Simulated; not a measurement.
# Tl2Ga2Se4, r2SCAN: a self-consistent calculation at fixed positions

Program: an electronic-structure code (development build), plane waves with its own PAW datasets. The cell is strained, with displaced atoms. It was generated, and needn't be a real material.

## Input

Lengths are in Å, energies in eV and positions fractional. Keys for the starting density, mixing and convergence are left out.

```yaml
crystal:
  lattice:
    - [-0.015536, 5.4e-05, 6.393429]
    - [4.042036, -4.002594, 3.186932]
    - [4.014466, 3.959488, -3.206429]
  atoms:
    - { symbol: Tl, position: [0.25128, 0.988429, 0.999701] }
    - { symbol: Tl, position: [0.759372, 0.995034, 0.013151] }
    - { symbol: Ga, position: [0.769076, 0.495477, 0.501134] }
    - { symbol: Ga, position: [0.247404, 0.503524, 0.495956] }
    - { symbol: Se, position: [0.655287, 0.499077, 0.819054] }
    - { symbol: Se, position: [0.157564, 0.183402, 0.500742] }
    - { symbol: Se, position: [0.352278, 0.499196, 0.201195] }
    - { symbol: Se, position: [0.8289, 0.822628, 0.491668] }
kpoints:
  mp_grid: { grid: [4, 3, 3], shift: [0.0, 0.5, 0.0] }
magnetization:
  spin_polarized: false
scf:
  occupations: { method: fermi_dirac }
  lower_state_search: "off"
hamiltonian:
  pseudopotentials: { kind: paw }
  xc: r2scan
basis:
  ecutwfc: 500
```

## Result

- Free energy: -52415.4355 eV per cell, -6551.9294 eV per atom (its zero depends on the PAW datasets)
- Energy extrapolated to zero smearing: -52415.4351 eV per cell
- Valence electrons: 116
- k-points at the start of the run: 19
- Spin: not polarised

Electrons near each atom are the smooth valence density's integral over a sphere (radii in Å: Tl 1.40, Ga 1.40, Se 1.40). The spheres may overlap, only waves up to 11 Å⁻¹ are summed, and the values aren't ionic charges.

| Atom | Electrons |
|---|---|
| Tl 1 | 11.13 |
| Tl 2 | 11.13 |
| Ga 3 | 12.25 |
| Ga 4 | 12.23 |
| Se 5 | 15.09 |
| Se 6 | 15.14 |
| Se 7 | 15.15 |
| Se 8 | 15.12 |

Long-wave Fourier components of the smooth valence density, as its integral over the cell times exp(-iG·r), in electrons:

| h k l | d, Å | Re | Im |
|---|---|---|---|
| 0 1 0 | 5.694 | -18.1 | 0.64 |
| 0 0 1 | 5.633 | -19.8 | -2.36 |
| 1 0 -1 | 5.020 | -1.12 | 0.41 |
| 1 1 0 | 4.996 | 0.54 | -0.61 |
| 1 1 -1 | 4.985 | 0.33 | -0.73 |
| 1 0 0 | 4.985 | 0.13 | 0.90 |
| 0 1 1 | 4.028 | 19.0 | 0.94 |
| 0 1 -1 | 3.981 | 17.5 | 1.34 |
| 2 1 -1 | 3.197 | 12.5 | 3.13 |
| 1 -1 -1 | 3.149 | -33.8 | -1.33 |
| 1 2 0 | 3.138 | -33.9 | 0.11 |
| 1 -1 0 | 3.129 | 33.6 | 1.11 |
| 1 0 -2 | 3.129 | 34.2 | 2.12 |
| 1 2 -1 | 3.124 | 34.8 | 0.22 |

This state isn't known to be the ground state.
